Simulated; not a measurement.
# Pd2CeGa3, PBE: a self-consistent calculation at fixed positions

Program: an electronic-structure code (development build), plane waves with its own PAW datasets. The cell matches entry 1527129 of the Crystallography Open Database, at 1.012 times its volume per atom.

## Input

Lengths are in Å, energies in eV and positions fractional. Keys for the starting density, mixing and convergence are left out.

```yaml
crystal:
  lattice:
    - [5.41762276, 0.0, 0.0]
    - [-2.70881138, 4.69180286, 0.0]
    - [0.0, 0.0, 4.27045005]
  atoms:
    - { symbol: Pd, position: [0.3333, 0.6667, 0.0] }
    - { symbol: Pd, position: [0.6666, 0.3333, 0.0] }
    - { symbol: Ce, position: [0.0, 0.0, 0.0] }
    - { symbol: Ga, position: [0.5, 0.0, 0.5] }
    - { symbol: Ga, position: [0.5, 0.5, 0.5] }
    - { symbol: Ga, position: [0.0, 0.5, 0.5] }
kpoints:
  mp_grid: { grid: [4, 4, 4], shift: [0.0, 0.0, 0.5] }
magnetization:
  spin_polarized: true
scf:
  occupations: { method: fermi_dirac }
hamiltonian:
  pseudopotentials: { kind: paw }
  xc: pbe
basis:
  ecutwfc: 420
```

## Result

- Free energy: -31874.7316 eV per cell, -5312.4553 eV per atom (its zero depends on the PAW datasets)
- Energy extrapolated to zero smearing: -31874.6179 eV per cell
- Valence electrons: 87
- k-points at the start of the run: 14
- Spin: collinear
- Total spin moment of the cell: about 0.5 μB

Electrons near each atom are the smooth valence density's integral over a sphere (radii in Å: Pd 1.40, Ce 1.40, Ga 1.40). The spheres may overlap, only waves up to 11 Å⁻¹ are summed, and the values aren't ionic charges. The spin moments are the program's own, from other spheres that don't overlap.

| Atom | Electrons | Spin moment, μB |
|---|---|---|
| Pd 1 | 17.46 | -0.01 |
| Pd 2 | 17.46 | -0.01 |
| Ce 3 | 9.22 | 0.53 |
| Ga 4 | 12.20 | 0.00 |
| Ga 5 | 12.20 | 0.00 |
| Ga 6 | 12.20 | 0.00 |

Long-wave Fourier components of the smooth valence density, as its integral over the cell times exp(-iG·r), in electrons:

| h k l | d, Å | Re | Im |
|---|---|---|---|
| 0 1 0 | 4.692 | -18.1 | 0.00 |
| 1 0 0 | 4.692 | -18.1 | 0.00 |
| 1 -1 0 | 4.692 | -18.1 | 0.00 |
| 0 0 1 | 4.271 | 4.09 | 0.00 |
| 0 1 1 | 3.158 | 2.12 | 0.00 |
| 0 1 -1 | 3.158 | 2.12 | 0.00 |
| 1 0 1 | 3.158 | 2.11 | 0.00 |
| 1 0 -1 | 3.158 | 2.11 | 0.00 |
| 1 -1 1 | 3.158 | 2.11 | 0.00 |
| 1 -1 -1 | 3.158 | 2.11 | 0.00 |
| 1 1 0 | 2.709 | 16.4 | 0.01 |
| 1 -2 0 | 2.709 | 16.4 | 0.01 |
| 2 -1 0 | 2.709 | 16.4 | 0.01 |
| 0 2 0 | 2.346 | 16.8 | 0.00 |

This state isn't known to be the ground state. An open f shell has many self-consistent states, and a run often ends in a higher one.
